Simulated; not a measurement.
# KDyS2, r2SCAN with spin-orbit coupling: a self-consistent calculation at fixed positions

Program: an electronic-structure code (development build), plane waves with its own PAW datasets. The cell is a known structure type with other elements put in, at an estimated volume. It was generated, and needn't be a real material.

## Input

Lengths are in Å, energies in eV and positions fractional. Keys for the starting density, mixing and convergence are left out.

```yaml
crystal:
  lattice:
    - [4.10026, 0.0, 0.0]
    - [-2.05013, 3.550934, 0.0]
    - [-2.05013, 1.183645, 7.381338]
  atoms:
    - { symbol: K, position: [0.0, 0.0, 0.0] }
    - { symbol: Dy, position: [0.5, 0.5, 0.5], spin: 5, spin_axis: [1.0, 0.0, 0.0] }
    - { symbol: S, position: [0.23463, 0.76537, 0.70389] }
    - { symbol: S, position: [0.76537, 0.23463, 0.29611] }
kpoints:
  mp_grid: { grid: [5, 5, 3], shift: [0.5, 0.5, 0.0] }
magnetization:
  noncollinear: true
  spin_orbit: true
scf:
  occupations: { method: fermi_dirac }
hamiltonian:
  pseudopotentials: { kind: paw_fr }
  xc: r2scan
basis:
  ecutwfc: 500
```

## Result

- Free energy: -13959.3643 eV per cell, -3489.8411 eV per atom (its zero depends on the PAW datasets)
- Energy extrapolated to zero smearing: -13959.3627 eV per cell
- Valence electrons: 41
- k-points at the start of the run: 38
- Spin: spinor wavefunctions
- Total spin moment of the cell: about (5.0, 0.0, 0.0) μB

Electrons near each atom are the smooth valence density's integral over a sphere (radii in Å: K 1.40, Dy 1.40, S 1.32). The spheres may overlap, only waves up to 11 Å⁻¹ are summed, and the values aren't ionic charges. The spin moments are the program's own, under a smooth weight round each atom that overlaps its neighbours', so an atom can show some of a neighbour's spin and they needn't add up to the total.

| Atom | Electrons | Spin moment (x, y, z), μB |
|---|---|---|
| K 1 | 7.85 | 0.00, 0.00, 0.00 |
| Dy 2 | 17.61 | 4.75, 0.00, 0.00 |
| S 3 | 5.38 | 0.01, 0.00, 0.00 |
| S 4 | 5.38 | 0.01, 0.00, 0.00 |

Long-wave Fourier components of the smooth valence density, as its integral over the cell times exp(-iG·r), in electrons:

| h k l | d, Å | Re | Im |
|---|---|---|---|
| 0 0 1 | 7.381 | -13.2 | 0.00 |
| 0 0 2 | 3.691 | 14.0 | 0.00 |
| 0 1 0 | 3.506 | -7.34 | 0.00 |
| 1 0 0 | 3.506 | -7.35 | 0.00 |
| 1 -1 -1 | 3.506 | -7.35 | 0.00 |
| 0 1 1 | 3.381 | 12.7 | 0.00 |
| 1 0 -1 | 3.381 | 12.7 | 0.00 |
| 1 -1 0 | 3.381 | 12.7 | 0.00 |
| 0 1 -1 | 2.989 | 22.5 | 0.00 |
| 1 0 1 | 2.989 | 22.5 | 0.00 |
| 1 -1 -2 | 2.989 | 22.5 | 0.00 |
| 0 1 2 | 2.770 | -4.94 | 0.00 |
| 1 0 -2 | 2.770 | -4.94 | 0.00 |
| 1 -1 1 | 2.770 | -4.95 | 0.00 |

A later search on this cell and these settings reached a lower state, so the state above isn't the ground state. An open f shell has many self-consistent states, and a run often ends in a higher one.
